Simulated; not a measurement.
# W2C2, PBEsol with spin-orbit coupling: a self-consistent calculation at fixed positions

Program: an electronic-structure code (development build), plane waves with its own PAW datasets. The cell matches entry 2102298 of the Crystallography Open Database, at 1.020 times its volume per atom.

## Input

Lengths are in Å, energies in eV and positions fractional. Keys for the starting density, mixing and convergence are left out.

```yaml
crystal:
  lattice:
    - [2.91673338, 0.0, 2.84728496]
    - [-1.45836669, 2.52597022, 0.0]
    - [2.91673338, 0.0, -2.84728496]
  atoms:
    - { symbol: W, position: [0.0, 0.0, 0.0], spin: 1, spin_axis: [0.71557, 0.0, -0.69854] }
    - { symbol: W, position: [0.5, 0.0, 0.5], spin: 1, spin_axis: [0.71557, 0.0, -0.69854] }
    - { symbol: C, position: [0.083335, 0.33333, 0.583335] }
    - { symbol: C, position: [0.583335, 0.33333, 0.083335] }
kpoints:
  mp_grid: { grid: [5, 7, 5], shift: [0.5, 0.5, 0.5] }
magnetization:
  noncollinear: true
  spin_orbit: true
scf:
  occupations: { method: fermi_dirac }
hamiltonian:
  pseudopotentials: { kind: paw_fr }
  xc: pbesol
basis:
  ecutwfc: 420
```

## Result

- Free energy: -21055.7296 eV per cell, -5263.9324 eV per atom (its zero depends on the PAW datasets)
- Energy extrapolated to zero smearing: -21055.7215 eV per cell
- Valence electrons: 36
- k-points at the start of the run: 175
- Spin: spinor wavefunctions, with every site's spin moment under 0.01 μB

Electrons near each atom are the smooth valence density's integral over a sphere (radii in Å: W 1.40, C 1.06). The spheres may overlap, only waves up to 11 Å⁻¹ are summed, and the values aren't ionic charges.

| Atom | Electrons |
|---|---|
| W 1 | 12.96 |
| W 2 | 12.96 |
| C 3 | 4.05 |
| C 4 | 4.05 |

Long-wave Fourier components of the smooth valence density, as its integral over the cell times exp(-iG·r), in electrons:

| h k l | d, Å | Re | Im |
|---|---|---|---|
| 1 0 -1 | 2.847 | 9.28 | 0.00 |
| 0 1 0 | 2.526 | 9.76 | -3.23 |
| 1 0 1 | 2.526 | 9.76 | 3.23 |
| 1 -1 1 | 2.526 | 9.76 | -3.23 |
| 1 1 -1 | 1.890 | 7.87 | 1.82 |
| 1 -1 -1 | 1.890 | 7.87 | -1.82 |
| 0 0 2 | 1.890 | 7.87 | -1.82 |
| 0 1 -2 | 1.890 | 7.87 | -1.82 |
| 2 0 0 | 1.890 | 7.87 | -1.82 |
| 2 -1 0 | 1.890 | 7.87 | 1.82 |
| 1 -2 1 | 1.458 | 4.15 | 0.00 |
| 1 1 1 | 1.458 | 4.15 | 0.00 |
| 2 -1 2 | 1.458 | 4.15 | 0.00 |
| 2 0 -2 | 1.424 | 3.74 | 0.00 |

This state isn't known to be the ground state.
